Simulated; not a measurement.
# Th2Pd4Ge4, a composed functional: a self-consistent calculation at fixed positions

Program: an electronic-structure code (development build), plane waves with its own PAW datasets. The cell is a crystal's, with a point defect. It was generated, and needn't be a real material.

## Input

Lengths are in Å, energies in eV and positions fractional. Keys for the starting density, mixing and convergence are left out.

```yaml
crystal:
  lattice:
    - [-2.109329, 6.392315, 5.061521]
    - [4.26404, 0.011212, 0.004994]
    - [2.131752, 2.135585, -5.058128]
  atoms:
    - { symbol: Th, position: [0.991348, 0.00451, 0.989181] }
    - { symbol: Th, position: [0.506979, 0.988997, 0.512661] }
    - { symbol: Pd, position: [0.367256, 0.253896, 0.875934] }
    - { symbol: Ge, position: [0.886941, 0.250624, 0.383667] }
    - { symbol: Pd, position: [0.118941, 0.751191, 0.607944] }
    - { symbol: Pd, position: [0.628882, 0.753749, 0.112398] }
    - { symbol: Ge, position: [0.190636, 0.373134, 0.433864] }
    - { symbol: Pd, position: [0.688174, 0.371035, 0.921395] }
    - { symbol: Ge, position: [0.308548, 0.62399, 0.056448] }
    - { symbol: Ge, position: [0.823503, 0.604847, 0.574326] }
kpoints:
  mp_grid: { grid: [3, 5, 4], shift: [0.5, 0.0, 0.0] }
magnetization:
  spin_polarized: false
scf:
  occupations: { method: fermi_dirac }
  lower_state_search: "off"
hamiltonian:
  pseudopotentials: { kind: paw }
  xc: { exchange: slater, correlation: pbe }
basis:
  ecutwfc: 420
```

## Result

- Free energy: -69432.9537 eV per cell, -6943.2954 eV per atom (its zero depends on the PAW datasets)
- Energy extrapolated to zero smearing: -69432.8790 eV per cell
- Valence electrons: 152
- k-points at the start of the run: 31
- Spin: not polarised

Electrons near each atom are the smooth valence density's integral over a sphere (radii in Å: Th 1.40, Pd 1.40, Ge 1.40). The spheres may overlap, only waves up to 11 Å⁻¹ are summed, and the values aren't ionic charges.

| Atom | Electrons |
|---|---|
| Th 1 | 8.48 |
| Th 2 | 8.43 |
| Pd 3 | 17.52 |
| Ge 4 | 13.20 |
| Pd 5 | 17.59 |
| Pd 6 | 17.53 |
| Ge 7 | 13.38 |
| Pd 8 | 17.67 |
| Ge 9 | 13.30 |
| Ge 10 | 13.42 |

Long-wave Fourier components of the smooth valence density, as its integral over the cell times exp(-iG·r), in electrons:

| h k l | d, Å | Re | Im |
|---|---|---|---|
| 1 0 0 | 7.861 | -1.14 | 0.67 |
| 0 0 1 | 5.290 | 4.86 | 7.35 |
| 1 0 -1 | 5.061 | -40.2 | 5.41 |
| 0 1 0 | 3.933 | -22.0 | -0.36 |
| 2 0 0 | 3.931 | -20.4 | -3.80 |
| 1 0 1 | 3.928 | -26.5 | 4.43 |
| 1 -1 -1 | 3.926 | -19.0 | 3.54 |
| 0 1 1 | 3.754 | 2.88 | -4.73 |
| 1 -1 0 | 3.741 | 0.36 | -3.14 |
| 2 0 -1 | 3.659 | -3.82 | 1.94 |
| 1 1 0 | 3.329 | -0.77 | 0.74 |
| 2 -1 -1 | 3.313 | -2.98 | 1.41 |
| 1 1 1 | 3.023 | 3.59 | 1.33 |
| 2 -1 0 | 3.007 | 3.25 | -3.77 |

This state isn't known to be the ground state.
